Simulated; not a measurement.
# Cd2Au2Se4Cs2, r2SCAN: a self-consistent calculation at fixed positions

Program: an electronic-structure code (development build), plane waves with its own PAW datasets. The cell is a known structure type with other elements put in, at an estimated volume, with no exact symmetry. It was generated, and needn't be a real material.

## Input

Lengths are in Å, energies in eV and positions fractional. Keys for the starting density, mixing and convergence are left out.

```yaml
crystal:
  lattice:
    - [6.51989543, -0.09722026, 0.00650997]
    - [3.36372728, -7.06801462, -0.04226989]
    - [-0.0059692, -0.03910816, -5.99580105]
  atoms:
    - { symbol: Cd, position: [0.73021, 0.01925, 0.507615] }
    - { symbol: Cd, position: [0.252083, 0.97787, 0.515385] }
    - { symbol: Au, position: [0.523885, 0.970358, 0.995934] }
    - { symbol: Au, position: [0.018079, 0.011092, 0.995037] }
    - { symbol: Se, position: [0.630644, 0.776848, 0.706092] }
    - { symbol: Se, position: [0.896002, 0.228741, 0.693352] }
    - { symbol: Se, position: [0.386753, 0.232989, 0.281282] }
    - { symbol: Se, position: [0.100219, 0.780035, 0.273229] }
    - { symbol: Cs, position: [0.244665, 0.495784, 0.778595] }
    - { symbol: Cs, position: [0.743648, 0.479198, 0.254233] }
kpoints:
  mp_grid: { grid: [3, 3, 3], shift: [0.5, 0.0, 0.5] }
magnetization:
  spin_polarized: false
scf:
  occupations: { method: fermi_dirac }
  lower_state_search: "off"
hamiltonian:
  pseudopotentials: { kind: paw }
  xc: r2scan
basis:
  ecutwfc: 500
```

## Result

- Free energy: -76154.9982 eV per cell, -7615.4998 eV per atom (its zero depends on the PAW datasets)
- Energy extrapolated to zero smearing: -76154.9982 eV per cell
- Valence electrons: 160
- k-points at the start of the run: 14
- Spin: not polarised

Electrons near each atom are the smooth valence density's integral over a sphere (radii in Å: Cd 1.40, Au 1.40, Se 1.40, Cs 1.40). The spheres may overlap, only waves up to 11 Å⁻¹ are summed, and the values aren't ionic charges.

| Atom | Electrons |
|---|---|
| Cd 1 | 18.89 |
| Cd 2 | 18.83 |
| Au 3 | 18.04 |
| Au 4 | 18.04 |
| Se 5 | 15.45 |
| Se 6 | 15.32 |
| Se 7 | 15.16 |
| Se 8 | 15.26 |
| Cs 9 | 6.68 |
| Cs 10 | 6.72 |

Long-wave Fourier components of the smooth valence density, as its integral over the cell times exp(-iG·r), in electrons:

| h k l | d, Å | Re | Im |
|---|---|---|---|
| 0 1 0 | 7.017 | 65.3 | 0.92 |
| 0 0 1 | 5.995 | -15.0 | 2.31 |
| 1 1 0 | 5.979 | 0.79 | -1.78 |
| 1 0 0 | 5.845 | -0.05 | 1.85 |
| 0 1 1 | 4.588 | -6.12 | 6.43 |
| 0 1 -1 | 4.529 | -4.06 | -0.02 |
| 1 1 1 | 4.241 | 22.2 | -3.05 |
| 1 1 -1 | 4.226 | -26.3 | 2.52 |
| 1 0 -1 | 4.201 | 23.5 | -3.74 |
| 1 0 1 | 4.170 | -20.5 | -2.21 |
| 1 2 0 | 3.855 | 3.11 | -7.17 |
| 1 -1 0 | 3.748 | -2.55 | 2.89 |
| 0 2 0 | 3.508 | 15.8 | 7.39 |
| 2 1 0 | 3.259 | 48.6 | -10.7 |

This state isn't known to be the ground state.
